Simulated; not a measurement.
# Na4I4, r2SCAN: a self-consistent calculation at fixed positions

Program: an electronic-structure code (development build), plane waves with its own PAW datasets. The cell is strained, with displaced atoms. It was generated, and needn't be a real material.

## Input

Lengths are in Å, energies in eV and positions fractional. Keys for the starting density, mixing and convergence are left out.

```yaml
crystal:
  lattice:
    - [7.234977, -0.000337, 8.7e-05]
    - [-0.000256, 7.253477, 0.00015]
    - [-0.00086, -0.001665, 7.449975]
  atoms:
    - { symbol: Na, position: [0.23536, 0.249214, 0.302439] }
    - { symbol: Na, position: [0.744777, 0.72153, 0.261749] }
    - { symbol: Na, position: [0.282362, 0.76257, 0.716122] }
    - { symbol: Na, position: [0.773091, 0.262259, 0.756813] }
    - { symbol: I, position: [0.513214, 0.471953, 0.019848] }
    - { symbol: I, position: [0.48665, 0.028853, 0.497408] }
    - { symbol: I, position: [0.999567, 0.505596, 0.517037] }
    - { symbol: I, position: [0.9988, 0.981434, 0.004216] }
kpoints:
  mp_grid: { grid: [3, 3, 3], shift: [0.0, 0.0, 0.5] }
magnetization:
  spin_polarized: false
scf:
  occupations: { method: cold, width: 0.063 }
  lower_state_search: "off"
hamiltonian:
  pseudopotentials: { kind: paw }
  xc: r2scan
basis:
  ecutwfc: 500
```

## Result

- Free energy: -36077.3307 eV per cell, -4509.6663 eV per atom (its zero depends on the PAW datasets)
- Energy extrapolated to zero smearing: -36077.3307 eV per cell
- Valence electrons: 104
- k-points at the start of the run: 14
- Spin: not polarised

Electrons near each atom are the smooth valence density's integral over a sphere (radii in Å: Na 1.40, I 1.40). The spheres may overlap, only waves up to 11 Å⁻¹ are summed, and the values aren't ionic charges.

| Atom | Electrons |
|---|---|
| Na 1 | 8.21 |
| Na 2 | 8.16 |
| Na 3 | 8.16 |
| Na 4 | 8.17 |
| I 5 | 15.13 |
| I 6 | 15.16 |
| I 7 | 15.16 |
| I 8 | 15.12 |

Long-wave Fourier components of the smooth valence density, as its integral over the cell times exp(-iG·r), in electrons:

| h k l | d, Å | Re | Im |
|---|---|---|---|
| 0 0 1 | 7.450 | -4.56 | -0.69 |
| 0 1 0 | 7.253 | -1.47 | -3.32 |
| 1 0 0 | 7.235 | 0.13 | 0.26 |
| 0 1 -1 | 5.198 | 0.21 | 0.27 |
| 0 1 1 | 5.197 | 0.39 | 2.21 |
| 1 0 -1 | 5.191 | 0.05 | 4.01 |
| 1 0 1 | 5.190 | 0.65 | 8.62 |
| 1 -1 0 | 5.123 | -0.09 | -8.39 |
| 1 1 0 | 5.122 | -0.40 | -1.35 |
| 1 1 -1 | 4.221 | 51.3 | -23.3 |
| 1 -1 1 | 4.221 | 46.5 | -32.9 |
| 1 -1 -1 | 4.221 | 51.1 | 30.7 |
| 1 1 1 | 4.220 | 54.5 | 27.0 |
| 0 0 2 | 3.725 | 20.8 | -2.65 |

This state isn't known to be the ground state.
